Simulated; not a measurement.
# Au2S8Cu2, r2SCAN: a self-consistent calculation at fixed positions

Program: an electronic-structure code (development build), plane waves with its own PAW datasets. The cell is a known structure type with other elements put in, then strained and with its atoms displaced. It was generated, and needn't be a real material.

## Input

Lengths are in Å, energies in eV and positions fractional. Keys for the starting density, mixing and convergence are left out.

```yaml
crystal:
  lattice:
    - [4.089118, 0.103217, 0.014319]
    - [0.178012, 6.976499, -0.061112]
    - [-0.418692, -0.077595, 7.617294]
  atoms:
    - { symbol: Au, position: [0.488455, 0.990439, 0.992242] }
    - { symbol: Au, position: [0.505246, 0.503663, 0.000251] }
    - { symbol: S, position: [0.0817, 0.249063, 0.641363] }
    - { symbol: S, position: [0.920522, 0.754535, 0.360825] }
    - { symbol: S, position: [0.413059, 0.004546, 0.690501] }
    - { symbol: S, position: [0.584562, 0.500648, 0.302468] }
    - { symbol: S, position: [0.581944, 0.99637, 0.306614] }
    - { symbol: S, position: [0.416244, 0.494182, 0.693838] }
    - { symbol: Cu, position: [0.965472, 0.252996, 0.34464] }
    - { symbol: Cu, position: [0.018236, 0.751219, 0.654132] }
    - { symbol: S, position: [0.14429, 0.247053, 0.067468] }
    - { symbol: S, position: [0.851676, 0.749581, 0.93525] }
kpoints:
  mp_grid: { grid: [5, 3, 3], shift: [0.5, 0.5, 0.0] }
magnetization:
  spin_polarized: false
scf:
  occupations: { method: cold, width: 0.1322 }
  lower_state_search: "off"
hamiltonian:
  pseudopotentials: { kind: paw }
  xc: r2scan
basis:
  ecutwfc: 500
```

## Result

- Free energy: -46836.3931 eV per cell, -3903.0328 eV per atom (its zero depends on the PAW datasets)
- Energy extrapolated to zero smearing: -46836.3931 eV per cell
- Valence electrons: 124
- k-points at the start of the run: 23
- Spin: not polarised

Electrons near each atom are the smooth valence density's integral over a sphere (radii in Å: Au 1.40, S 1.32, Cu 1.40). The spheres may overlap, only waves up to 11 Å⁻¹ are summed, and the values aren't ionic charges.

| Atom | Electrons |
|---|---|
| Au 1 | 18.22 |
| Au 2 | 18.06 |
| S 3 | 5.34 |
| S 4 | 5.32 |
| S 5 | 5.43 |
| S 6 | 5.36 |
| S 7 | 5.36 |
| S 8 | 5.35 |
| Cu 9 | 18.73 |
| Cu 10 | 18.69 |
| S 11 | 5.45 |
| S 12 | 5.56 |

Long-wave Fourier components of the smooth valence density, as its integral over the cell times exp(-iG·r), in electrons:

| h k l | d, Å | Re | Im |
|---|---|---|---|
| 0 0 1 | 7.618 | 10.2 | 0.62 |
| 0 1 0 | 6.969 | 0.00 | 1.23 |
| 0 1 -1 | 5.188 | 24.6 | 0.17 |
| 0 1 1 | 5.097 | -24.9 | 2.29 |
| 1 0 0 | 4.080 | 1.58 | 1.02 |
| 0 0 2 | 3.809 | 8.73 | 0.93 |
| 1 0 -1 | 3.675 | -51.2 | -0.78 |
| 1 1 0 | 3.600 | -3.20 | -2.38 |
| 1 0 1 | 3.523 | -28.9 | -1.65 |
| 0 2 0 | 3.485 | -5.04 | 1.96 |
| 1 -1 0 | 3.447 | 2.85 | -0.81 |
| 0 1 -2 | 3.368 | -17.7 | 0.57 |
| 1 1 -1 | 3.325 | 17.4 | -1.06 |
| 0 1 2 | 3.318 | 18.1 | 2.44 |

This state isn't known to be the ground state.
